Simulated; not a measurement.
# B2GdRh3, PBE with spin-orbit coupling: a self-consistent calculation at fixed positions

Program: an electronic-structure code (development build), plane waves with its own PAW datasets. The cell is strained, with displaced atoms. It was generated, and needn't be a real material.

## Input

Lengths are in Å, energies in eV and positions fractional. Keys for the starting density, mixing and convergence are left out.

```yaml
crystal:
  lattice:
    - [5.361095, -0.026238, -0.069774]
    - [-2.70327, 4.756121, -0.023777]
    - [-0.040188, -0.039016, 3.135568]
  atoms:
    - { symbol: B, position: [0.325779, 0.658334, 0.990903] }
    - { symbol: B, position: [0.6668, 0.32904, 0.007647] }
    - { symbol: Gd, position: [0.005629, 0.997784, 0.974766], spin: 7, spin_axis: [0.9999, -0.00489, -0.01301] }
    - { symbol: Rh, position: [0.506102, 0.991449, 0.499434], spin: 1, spin_axis: [0.9999, -0.00489, -0.01301] }
    - { symbol: Rh, position: [0.507554, 0.503488, 0.51154], spin: 1, spin_axis: [0.9999, -0.00489, -0.01301] }
    - { symbol: Rh, position: [0.995273, 0.50055, 0.512748], spin: 1, spin_axis: [0.9999, -0.00489, -0.01301] }
kpoints:
  mp_grid: { grid: [4, 4, 6], shift: [0.5, 0.5, 0.0] }
magnetization:
  noncollinear: true
  spin_orbit: true
scf:
  occupations: { method: fermi_dirac }
hamiltonian:
  pseudopotentials: { kind: paw_fr }
  xc: pbe
basis:
  ecutwfc: 420
```

## Result

- Free energy: -28872.3955 eV per cell, -4812.0659 eV per atom (its zero depends on the PAW datasets)
- Energy extrapolated to zero smearing: -28872.3536 eV per cell
- Valence electrons: 75
- k-points at the start of the run: 96
- Spin: spinor wavefunctions
- Total spin moment of the cell: about (-0.6, -1.2, 6.8) μB

Electrons near each atom are the smooth valence density's integral over a sphere (radii in Å: B 1.15, Gd 1.40, Rh 1.40). The spheres may overlap, only waves up to 11 Å⁻¹ are summed, and the values aren't ionic charges. The spin moments are the program's own, under a smooth weight round each atom that overlaps its neighbours', so an atom can show some of a neighbour's spin and they needn't add up to the total.

| Atom | Electrons | Spin moment (x, y, z), μB |
|---|---|---|
| B 1 | 3.00 | 0.00, 0.00, -0.01 |
| B 2 | 2.99 | 0.00, 0.00, -0.01 |
| Gd 3 | 15.80 | -0.60, -1.14, 6.49 |
| Rh 4 | 16.60 | 0.00, 0.00, -0.02 |
| Rh 5 | 16.64 | 0.00, 0.00, -0.02 |
| Rh 6 | 16.69 | 0.00, 0.00, -0.01 |

Long-wave Fourier components of the smooth valence density, as its integral over the cell times exp(-iG·r), in electrons:

| h k l | d, Å | Re | Im |
|---|---|---|---|
| 0 1 0 | 4.742 | -2.23 | 1.22 |
| 1 -1 0 | 4.686 | -2.15 | -0.19 |
| 1 0 0 | 4.646 | -2.05 | 1.07 |
| 0 0 1 | 3.134 | -19.6 | 3.40 |
| 1 -2 0 | 2.735 | 1.90 | 1.10 |
| 1 1 0 | 2.711 | 1.75 | -1.13 |
| 2 -1 0 | 2.680 | 1.67 | -1.92 |
| 0 1 -1 | 2.645 | 17.6 | -0.62 |
| 1 0 -1 | 2.641 | 17.5 | -3.01 |
| 1 -1 -1 | 2.618 | 17.3 | -2.15 |
| 1 -1 1 | 2.593 | 17.1 | 0.66 |
| 0 1 1 | 2.585 | 17.0 | -0.70 |
| 1 0 1 | 2.557 | 17.1 | 0.12 |
| 0 2 0 | 2.371 | 32.5 | 0.66 |

This state isn't known to be the ground state.
